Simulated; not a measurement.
# Tm2H4, r2SCAN: a self-consistent calculation at fixed positions

Program: an electronic-structure code (development build), plane waves with its own PAW datasets. The cell is a known structure type with other elements put in, then strained and with its atoms displaced. It was generated, and needn't be a real material.

## Input

Lengths are in Å, energies in eV and positions fractional. Keys for the starting density, mixing and convergence are left out.

```yaml
crystal:
  lattice:
    - [0.044053, 3.402768, 3.446112]
    - [3.224324, 0.087732, 3.402433]
    - [3.297885, 3.43265, 0.014171]
  atoms:
    - { symbol: Tm, position: [0.030378, 0.972589, 0.005677] }
    - { symbol: Tm, position: [0.328729, 0.270521, 0.224614] }
    - { symbol: H, position: [0.58038, 0.641733, 0.660163] }
    - { symbol: H, position: [0.06025, 0.676713, 0.636028] }
    - { symbol: H, position: [0.649858, 0.621131, 0.103198] }
    - { symbol: H, position: [0.616511, 0.080664, 0.662075] }
kpoints:
  mp_grid: { grid: [5, 5, 5], shift: [0.5, 0.0, 0.5] }
magnetization:
  spin_polarized: false
scf:
  occupations: { method: gaussian, width: 0.095 }
  lower_state_search: standard
hamiltonian:
  pseudopotentials: { kind: paw }
  xc: r2scan
basis:
  ecutwfc: 500
```

## Result

- Free energy: -25905.2913 eV per cell, -4317.5485 eV per atom (its zero depends on the PAW datasets)
- Energy extrapolated to zero smearing: -25905.2357 eV per cell
- Valence electrons: 50
- k-points at the start of the run: 63
- Spin: not polarised

Electrons near each atom are the smooth valence density's integral over a sphere (radii in Å: Tm 1.40, H 0.66). The spheres may overlap, only waves up to 11 Å⁻¹ are summed, and the values aren't ionic charges.

| Atom | Electrons |
|---|---|
| Tm 1 | 21.04 |
| Tm 2 | 21.03 |
| H 3 | 0.59 |
| H 4 | 0.56 |
| H 5 | 0.57 |
| H 6 | 0.56 |

Long-wave Fourier components of the smooth valence density, as its integral over the cell times exp(-iG·r), in electrons:

| h k l | d, Å | Re | Im |
|---|---|---|---|
| 1 1 1 | 3.913 | 24.8 | 13.7 |
| 0 0 1 | 3.894 | 19.9 | -16.7 |
| 1 0 0 | 3.843 | 7.79 | -17.7 |
| 0 1 0 | 3.778 | 14.3 | -12.9 |
| 1 1 0 | 3.417 | 2.99 | 9.62 |
| 1 0 1 | 3.372 | 0.22 | 1.71 |
| 0 1 1 | 3.237 | -0.81 | 1.83 |
| 2 1 1 | 2.421 | 21.4 | -15.0 |
| 0 1 -1 | 2.380 | 26.4 | -1.37 |
| 1 1 2 | 2.378 | 26.6 | -5.30 |
| 1 0 -1 | 2.361 | 24.1 | -9.90 |
| 1 2 1 | 2.339 | 24.5 | -6.16 |
| 1 -1 0 | 2.295 | 24.8 | -9.57 |
| 2 2 1 | 2.059 | 2.18 | -6.76 |

This state isn't known to be the ground state.
